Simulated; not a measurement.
# MgPdLiSn, a composed functional: a self-consistent calculation at fixed positions

Program: an electronic-structure code (development build), plane waves with its own PAW datasets. The cell is a known structure type with other elements put in, at an estimated volume. It was generated, and needn't be a real material.

## Input

Lengths are in Å, energies in eV and positions fractional. Keys for the starting density, mixing and convergence are left out.

```yaml
crystal:
  lattice:
    - [0.0, 3.200571, 3.200571]
    - [3.200571, 0.0, 3.200571]
    - [3.200571, 3.200571, 0.0]
  atoms:
    - { symbol: Mg, position: [0.5, 0.5, 0.5] }
    - { symbol: Pd, position: [0.25, 0.25, 0.25] }
    - { symbol: Li, position: [0.75, 0.75, 0.75] }
    - { symbol: Sn, position: [0.0, 0.0, 0.0] }
kpoints:
  mp_grid: { grid: [5, 5, 5], shift: [0.0, 0.0, 0.0] }
magnetization:
  spin_polarized: false
scf:
  occupations: { method: fermi_dirac }
  lower_state_search: "off"
hamiltonian:
  pseudopotentials: { kind: paw }
  xc: { exchange: { pbe: 0.77, b88: 0.23 }, correlation: pbe }
basis:
  ecutwfc: 420
```

## Result

- Free energy: -15137.1488 eV per cell, -3784.2872 eV per atom (its zero depends on the PAW datasets)
- Energy extrapolated to zero smearing: -15137.1343 eV per cell
- Valence electrons: 45
- k-points at the start of the run: 10
- Spin: not polarised

Electrons near each atom are the smooth valence density's integral over a sphere (radii in Å: Mg 1.40, Pd 1.40, Li 1.40, Sn 1.40). The spheres may overlap, only waves up to 11 Å⁻¹ are summed, and the values aren't ionic charges.

| Atom | Electrons |
|---|---|
| Mg 1 | 9.06 |
| Pd 2 | 17.43 |
| Li 3 | 2.91 |
| Sn 4 | 12.40 |

Long-wave Fourier components of the smooth valence density, as its integral over the cell times exp(-iG·r), in electrons:

| h k l | d, Å | Re | Im |
|---|---|---|---|
| 0 0 1 | 3.696 | 1.84 | -11.4 |
| 0 1 0 | 3.696 | 1.84 | -11.4 |
| 1 0 0 | 3.696 | 1.84 | -11.4 |
| 1 1 1 | 3.696 | 1.84 | 11.4 |
| 0 1 1 | 3.201 | 1.72 | 0.00 |
| 1 0 1 | 3.201 | 1.72 | 0.00 |
| 1 1 0 | 3.201 | 1.72 | 0.00 |
| 0 1 -1 | 2.263 | 22.5 | 0.00 |
| 1 0 -1 | 2.263 | 22.5 | 0.00 |
| 1 1 2 | 2.263 | 22.5 | 0.00 |
| 1 2 1 | 2.263 | 22.5 | 0.00 |
| 1 -1 0 | 2.263 | 22.5 | 0.00 |
| 2 1 1 | 2.263 | 22.5 | 0.00 |
| 1 1 -1 | 1.930 | -0.67 | -5.48 |

This state isn't known to be the ground state.
